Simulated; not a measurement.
# B2Ag, PBEsol: a self-consistent calculation at fixed positions

Program: an electronic-structure code (development build), plane waves with its own PAW datasets. The cell is strained, with displaced atoms. It was generated, and needn't be a real material.

## Input

Lengths are in Å, energies in eV and positions fractional. Keys for the starting density, mixing and convergence are left out.

```yaml
crystal:
  lattice:
    - [3.107589, 0.050834, -0.021761]
    - [-1.509771, 2.669217, 0.023662]
    - [-0.023502, 0.015939, 3.271631]
  atoms:
    - { symbol: B, position: [0.32816, 0.659591, 0.49378] }
    - { symbol: B, position: [0.671814, 0.321916, 0.499305] }
    - { symbol: Ag, position: [0.002906, 0.001921, 0.999393] }
kpoints:
  mp_grid: { grid: [7, 7, 6], shift: [0.0, 0.5, 0.0] }
magnetization:
  spin_polarized: false
scf:
  occupations: { method: fermi_dirac }
  lower_state_search: "off"
hamiltonian:
  pseudopotentials: { kind: paw }
  xc: pbesol
basis:
  ecutwfc: 420
```

## Result

- Free energy: -7825.3549 eV per cell, -2608.4516 eV per atom (its zero depends on the PAW datasets)
- Energy extrapolated to zero smearing: -7825.3362 eV per cell
- Valence electrons: 25
- k-points at the start of the run: 148
- Spin: not polarised

Electrons near each atom are the smooth valence density's integral over a sphere (radii in Å: B 1.15, Ag 1.40). The spheres may overlap, only waves up to 11 Å⁻¹ are summed, and the values aren't ionic charges.

| Atom | Electrons |
|---|---|
| B 1 | 3.21 |
| B 2 | 3.21 |
| Ag 3 | 18.48 |

Long-wave Fourier components of the smooth valence density, as its integral over the cell times exp(-iG·r), in electrons:

| h k l | d, Å | Re | Im |
|---|---|---|---|
| 0 0 1 | 3.271 | 10.1 | -0.02 |
| 1 0 0 | 2.730 | 10.6 | -0.21 |
| 0 1 0 | 2.693 | 10.4 | -0.21 |
| 1 -1 0 | 2.653 | 10.2 | 0.00 |
| 1 0 -1 | 2.104 | 9.53 | -0.21 |
| 0 1 1 | 2.090 | 9.46 | -0.03 |
| 1 0 1 | 2.088 | 9.39 | -0.12 |
| 1 -1 -1 | 2.078 | 9.42 | -0.14 |
| 0 1 -1 | 2.069 | 9.29 | -0.12 |
| 1 -1 1 | 2.044 | 9.23 | -0.04 |
| 0 0 2 | 1.636 | 6.57 | 0.07 |
| 1 1 0 | 1.577 | 5.62 | -0.17 |
| 2 -1 0 | 1.553 | 5.46 | -0.14 |
| 1 -2 0 | 1.533 | 5.31 | 0.03 |

This state isn't known to be the ground state.
